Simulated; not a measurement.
# N4K2Co, r2SCAN: a self-consistent calculation at fixed positions

Program: an electronic-structure code (development build), plane waves with its own PAW datasets. The cell is a crystal's, with a point defect. It was generated, and needn't be a real material.

## Input

Lengths are in Å, energies in eV and positions fractional. Keys for the starting density, mixing and convergence are left out.

```yaml
crystal:
  lattice:
    - [3.828599, -0.012102, -0.018419]
    - [-0.012102, 3.893251, -0.002225]
    - [-0.03822, -0.004616, 8.008444]
  atoms:
    - { symbol: "N", position: [0.762502, 0.250552, 0.000632] }
    - { symbol: "N", position: [0.241526, 0.728895, 0.004741] }
    - { symbol: K, position: [0.225272, 0.22291, 0.669936] }
    - { symbol: K, position: [0.786412, 0.772353, 0.334589] }
    - { symbol: Co, position: [0.705936, 0.71362, 0.930344] }
    - { symbol: "N", position: [0.261344, 0.254729, 0.337798] }
    - { symbol: "N", position: [0.723438, 0.756869, 0.693309] }
kpoints:
  mp_grid: { grid: [5, 5, 3], shift: [0.5, 0.0, 0.0] }
magnetization:
  spin_polarized: false
scf:
  occupations: { method: fermi_dirac, width: 0.0276 }
  lower_state_search: "off"
hamiltonian:
  pseudopotentials: { kind: paw }
  xc: r2scan
basis:
  ecutwfc: 500
```

## Result

- Free energy: -9744.0032 eV per cell, -1392.0005 eV per atom (its zero depends on the PAW datasets)
- Energy extrapolated to zero smearing: -9743.9909 eV per cell
- Valence electrons: 55
- k-points at the start of the run: 38
- Spin: not polarised

Electrons near each atom are the smooth valence density's integral over a sphere (radii in Å: N 1.02, K 1.40, Co 1.39). The spheres may overlap, only waves up to 11 Å⁻¹ are summed, and the values aren't ionic charges.

| Atom | Electrons |
|---|---|
| N 1 | 4.39 |
| N 2 | 4.41 |
| K 3 | 7.90 |
| K 4 | 7.90 |
| Co 5 | 17.18 |
| N 6 | 4.28 |
| N 7 | 4.48 |

Long-wave Fourier components of the smooth valence density, as its integral over the cell times exp(-iG·r), in electrons:

| h k l | d, Å | Re | Im |
|---|---|---|---|
| 0 0 1 | 8.008 | 11.9 | 7.13 |
| 0 0 2 | 4.004 | 5.45 | 11.6 |
| 0 1 0 | 3.893 | -1.73 | 13.5 |
| 1 0 0 | 3.828 | -1.90 | 13.1 |
| 0 1 -1 | 3.503 | -1.80 | 13.0 |
| 0 1 1 | 3.500 | -6.40 | 11.3 |
| 1 0 -1 | 3.467 | -1.10 | 14.3 |
| 1 0 1 | 3.441 | -5.95 | 9.77 |
| 0 1 -2 | 2.793 | 9.08 | 8.99 |
| 0 1 2 | 2.790 | -15.0 | 4.31 |
| 1 0 -2 | 2.780 | 10.1 | 8.72 |
| 1 0 2 | 2.754 | -14.2 | 4.56 |
| 1 -1 0 | 2.738 | 21.0 | 1.08 |
| 1 1 0 | 2.721 | -19.0 | -5.36 |

This state isn't known to be the ground state.
